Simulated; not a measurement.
# Br4Bi2Tl2S2, a composed functional: a self-consistent calculation at fixed positions

Program: an electronic-structure code (development build), plane waves with its own PAW datasets. The cell is a known structure type with other elements put in, at an estimated volume. It was generated, and needn't be a real material.

## Input

Lengths are in Å, energies in eV and positions fractional. Keys for the starting density, mixing and convergence are left out.

```yaml
crystal:
  lattice:
    - [4.196661, 0.0, 0.0]
    - [2.09833, -7.245607, 0.0]
    - [0.0, 0.0, -9.325443]
  atoms:
    - { symbol: Br, position: [0.34378, 0.31244, 0.43785] }
    - { symbol: Br, position: [0.65622, 0.68756, 0.93785] }
    - { symbol: Br, position: [0.65622, 0.68756, 0.56215] }
    - { symbol: Br, position: [0.34378, 0.31244, 0.06215] }
    - { symbol: Bi, position: [0.29152, 0.41696, 0.75] }
    - { symbol: Bi, position: [0.70848, 0.58304, 0.25] }
    - { symbol: Tl, position: [0.0, 0.0, 0.5] }
    - { symbol: Tl, position: [0.0, 0.0, 0.0] }
    - { symbol: S, position: [0.91903, 0.16194, 0.75] }
    - { symbol: S, position: [0.08097, 0.83806, 0.25] }
kpoints:
  mp_grid: { grid: [5, 3, 2], shift: [0.5, 0.0, 0.5] }
magnetization:
  spin_polarized: false
scf:
  occupations: { method: fermi_dirac }
  lower_state_search: "off"
hamiltonian:
  pseudopotentials: { kind: paw }
  xc: { exchange: { slater: 0.77, pbe: 0.23 }, correlation: lyp }
basis:
  ecutwfc: 420
```

## Result

- Free energy: -58853.1247 eV per cell, -5885.3125 eV per atom (its zero depends on the PAW datasets)
- Energy extrapolated to zero smearing: -58853.0611 eV per cell
- Valence electrons: 96
- k-points at the start of the run: 8
- Spin: not polarised

Electrons near each atom are the smooth valence density's integral over a sphere (radii in Å: Br 1.40, Bi 1.40, Tl 1.40, S 1.32). The spheres may overlap, only waves up to 11 Å⁻¹ are summed, and the values aren't ionic charges.

| Atom | Electrons |
|---|---|
| Br 1 | 6.00 |
| Br 2 | 6.00 |
| Br 3 | 6.00 |
| Br 4 | 6.00 |
| Bi 5 | 12.55 |
| Bi 6 | 12.55 |
| Tl 7 | 11.31 |
| Tl 8 | 11.31 |
| S 9 | 5.24 |
| S 10 | 5.24 |

Long-wave Fourier components of the smooth valence density, as its integral over the cell times exp(-iG·r), in electrons:

| h k l | d, Å | Re | Im |
|---|---|---|---|
| 0 1 0 | 7.246 | -3.48 | 0.00 |
| 0 1 1 | 5.722 | 12.5 | 0.00 |
| 0 1 -1 | 5.722 | -12.5 | 0.00 |
| 0 0 2 | 4.663 | 2.79 | 0.00 |
| 1 0 0 | 4.031 | 9.81 | 0.00 |
| 1 1 0 | 4.031 | 9.81 | 0.00 |
| 0 1 2 | 3.921 | 26.0 | 0.00 |
| 0 1 -2 | 3.921 | 26.0 | 0.00 |
| 1 0 1 | 3.700 | 9.81 | 0.00 |
| 1 0 -1 | 3.700 | -9.81 | 0.00 |
| 1 1 1 | 3.700 | -9.81 | 0.00 |
| 1 1 -1 | 3.700 | 9.81 | 0.00 |
| 0 2 0 | 3.623 | 11.8 | 0.00 |
| 0 2 1 | 3.377 | -5.83 | 0.00 |

This state isn't known to be the ground state.
